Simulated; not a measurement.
# PdTm, PBE: a self-consistent calculation at fixed positions

Program: an electronic-structure code (development build), plane waves with its own PAW datasets. The cell matches entry 1523877 of the Crystallography Open Database, at 0.981 times its volume per atom.

## Input

Lengths are in Å, energies in eV and positions fractional. Keys for the starting density, mixing and convergence are left out.

```yaml
crystal:
  lattice:
    - [3.41541236, 0.0, 0.0]
    - [0.0, 3.41541236, 0.0]
    - [0.0, 0.0, 3.41541236]
  atoms:
    - { symbol: Pd, position: [0.0, 0.0, 0.0], spin: 1.0 }
    - { symbol: Tm, position: [0.5, 0.5, 0.5], spin: -2.0 }
kpoints:
  mp_grid: { grid: [5, 5, 5], shift: [0.0, 0.0, 0.0] }
magnetization:
  spin_polarized: true
scf:
  occupations: { method: methfessel_paxton, width: 0.0182 }
hamiltonian:
  pseudopotentials: { kind: paw }
  xc: pbe
basis:
  ecutwfc: 420
```

## Result

- Free energy: -19885.8839 eV per cell, -9942.9419 eV per atom (its zero depends on the PAW datasets)
- Energy extrapolated to zero smearing: -19885.8838 eV per cell
- Valence electrons: 41
- k-points at the start of the run: 63 (the crystal's symmetry wasn't imposed)
- Spin: collinear
- Total spin moment of the cell: about -1.3 μB

Electrons near each atom are the smooth valence density's integral over a sphere (radii in Å: Pd 1.40, Tm 1.40). The spheres may overlap, only waves up to 11 Å⁻¹ are summed, and the values aren't ionic charges. The spin moments are the program's own, from other spheres that don't overlap.

| Atom | Electrons | Spin moment, μB |
|---|---|---|
| Pd 1 | 17.27 | 0.04 |
| Tm 2 | 20.99 | -1.33 |

Long-wave Fourier components of the smooth valence density, as its integral over the cell times exp(-iG·r), in electrons:

| h k l | d, Å | Re | Im |
|---|---|---|---|
| 0 0 1 | 3.415 | -4.07 | 0.00 |
| 0 1 0 | 3.415 | -4.07 | 0.00 |
| 1 0 0 | 3.415 | -4.07 | 0.00 |
| 0 1 1 | 2.415 | 23.1 | 0.00 |
| 0 1 -1 | 2.415 | 23.1 | 0.00 |
| 1 0 1 | 2.415 | 23.1 | 0.00 |
| 1 0 -1 | 2.415 | 23.1 | 0.00 |
| 1 1 0 | 2.415 | 23.1 | 0.00 |
| 1 -1 0 | 2.415 | 23.1 | 0.00 |
| 1 1 1 | 1.972 | -4.32 | 0.00 |
| 1 1 -1 | 1.972 | -4.32 | 0.00 |
| 1 -1 1 | 1.972 | -4.32 | 0.00 |
| 1 -1 -1 | 1.972 | -4.32 | 0.00 |
| 0 0 2 | 1.708 | 15.3 | 0.00 |

This state isn't known to be the ground state. An open f shell has many self-consistent states, and a run often ends in a higher one.
